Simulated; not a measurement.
# Ca2Mg4As4Pd, PBE: a self-consistent calculation at fixed positions

Program: an electronic-structure code (development build), plane waves with its own PAW datasets. The cell is a crystal's, with a point defect. It was generated, and needn't be a real material.

## Input

Lengths are in Å, energies in eV and positions fractional. Keys for the starting density, mixing and convergence are left out.

```yaml
crystal:
  lattice:
    - [6.767169, 3.903104, -0.018336]
    - [-2.259776, 3.910124, -0.009719]
    - [-0.007078, -0.022523, 7.433026]
  atoms:
    - { symbol: Ca, position: [0.986971, 0.980136, 0.037875] }
    - { symbol: Ca, position: [0.510967, 0.512021, 0.045063] }
    - { symbol: Mg, position: [0.182867, 0.464981, 0.65675] }
    - { symbol: Mg, position: [0.679984, 0.025948, 0.60607] }
    - { symbol: Mg, position: [0.337761, 0.028947, 0.373428] }
    - { symbol: Mg, position: [0.846609, 0.489961, 0.352144] }
    - { symbol: As, position: [0.182592, 0.550081, 0.291894] }
    - { symbol: As, position: [0.654432, 0.982346, 0.23588] }
    - { symbol: As, position: [0.303373, 0.038099, 0.743553] }
    - { symbol: As, position: [0.846805, 0.47424, 0.760154] }
    - { symbol: Pd, position: [0.047948, 0.054237, 0.470103] }
kpoints:
  mp_grid: { grid: [3, 4, 3], shift: [0.0, 0.0, 0.5] }
magnetization:
  spin_polarized: false
scf:
  occupations: { method: fermi_dirac }
  lower_state_search: "off"
hamiltonian:
  pseudopotentials: { kind: paw }
  xc: pbe
basis:
  ecutwfc: 420
```

## Result

- Free energy: -37733.2827 eV per cell, -3430.2984 eV per atom (its zero depends on the PAW datasets)
- Energy extrapolated to zero smearing: -37733.2726 eV per cell
- Valence electrons: 138
- k-points at the start of the run: 19
- Spin: not polarised

Electrons near each atom are the smooth valence density's integral over a sphere (radii in Å: Ca 1.40, Mg 1.40, As 1.40, Pd 1.40). The spheres may overlap, only waves up to 11 Å⁻¹ are summed, and the values aren't ionic charges.

| Atom | Electrons |
|---|---|
| Ca 1 | 8.35 |
| Ca 2 | 8.38 |
| Mg 3 | 9.26 |
| Mg 4 | 8.82 |
| Mg 5 | 9.20 |
| Mg 6 | 8.93 |
| As 7 | 14.17 |
| As 8 | 14.16 |
| As 9 | 14.15 |
| As 10 | 14.00 |
| Pd 11 | 17.36 |

Long-wave Fourier components of the smooth valence density, as its integral over the cell times exp(-iG·r), in electrons:

| h k l | d, Å | Re | Im |
|---|---|---|---|
| 1 0 0 | 7.812 | 17.6 | -7.02 |
| 0 0 1 | 7.433 | -25.9 | -7.60 |
| 1 0 -1 | 5.398 | -17.4 | 7.29 |
| 1 0 1 | 5.372 | -12.4 | 13.0 |
| 0 1 0 | 4.516 | 14.2 | -8.41 |
| 1 -1 0 | 3.911 | -9.17 | -0.04 |
| 1 1 0 | 3.908 | -12.3 | -6.53 |
| 2 0 0 | 3.906 | -17.1 | -6.67 |
| 0 1 -1 | 3.867 | -22.3 | 12.3 |
| 0 1 1 | 3.852 | -2.76 | 4.21 |
| 0 0 2 | 3.716 | -23.7 | 3.21 |
| 1 1 -1 | 3.468 | -6.97 | 10.4 |
| 2 0 -1 | 3.464 | 31.7 | 17.0 |
| 1 -1 1 | 3.463 | 26.1 | -2.74 |

This state isn't known to be the ground state.
